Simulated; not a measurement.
# GeBr, HSE06: a self-consistent calculation at fixed positions

Program: an electronic-structure code (development build), plane waves with its own PAW datasets. The cell is a known structure type with other elements put in, at an estimated volume. It was generated, and needn't be a real material.

## Input

Lengths are in Å, energies in eV and positions fractional. Keys for the starting density, mixing and convergence are left out.

```yaml
crystal:
  lattice:
    - [-3.085038, 3.132244, 0.0]
    - [3.085038, 0.0, 3.367162]
    - [3.085038, 3.132244, 0.0]
  atoms:
    - { symbol: Ge, position: [0.0, 0.0, 0.0] }
    - { symbol: Br, position: [0.5, 0.0, 0.5] }
kpoints:
  mp_grid: { grid: [3, 3, 3], shift: [0, 0, 0] }
magnetization:
  spin_polarized: false
scf:
  occupations: { method: cold, width: 0.2656 }
hamiltonian:
  pseudopotentials: { kind: paw }
  xc: hse06
basis:
  ecutwfc: 420
```

## Result

The hybrid ran on the mesh above. Its free energy and density were then corrected to a 5×5×5 mesh, by adding the change that a PBE run showed between the two meshes.

- Free energy: -7079.7725 eV per cell, -3539.8863 eV per atom (its zero depends on the PAW datasets)
- Valence electrons: 21
- k-points at the start of the run: 8
- Spin: not polarised

Electrons near each atom are the smooth valence density's integral over a sphere (radii in Å: Ge 1.40, Br 1.40). The spheres may overlap, only waves up to 11 Å⁻¹ are summed, and the values aren't ionic charges.

| Atom | Electrons |
|---|---|
| Ge 1 | 12.19 |
| Br 2 | 5.99 |

Long-wave Fourier components of the smooth valence density, as its integral over the cell times exp(-iG·r), in electrons:

| h k l | d, Å | Re | Im |
|---|---|---|---|
| 0 0 1 | 3.681 | 6.64 | 0.00 |
| 0 1 1 | 3.681 | 6.64 | 0.00 |
| 1 0 0 | 3.681 | 6.64 | 0.00 |
| 1 -1 0 | 3.681 | 6.64 | 0.00 |
| 0 1 0 | 3.367 | 13.4 | 0.00 |
| 1 0 1 | 3.132 | 12.8 | 0.00 |
| 1 -1 -1 | 3.085 | 12.7 | 0.00 |
| 1 1 1 | 2.293 | 9.47 | 0.00 |
| 1 -1 1 | 2.293 | 9.47 | 0.00 |
| 1 0 -1 | 2.275 | 9.38 | 0.00 |
| 1 -2 -1 | 2.275 | 9.38 | 0.00 |
| 0 1 2 | 2.198 | 9.05 | 0.00 |
| 2 -1 0 | 2.198 | 9.05 | 0.00 |
| 0 1 -1 | 1.999 | 6.58 | 0.00 |

This state isn't known to be the ground state.
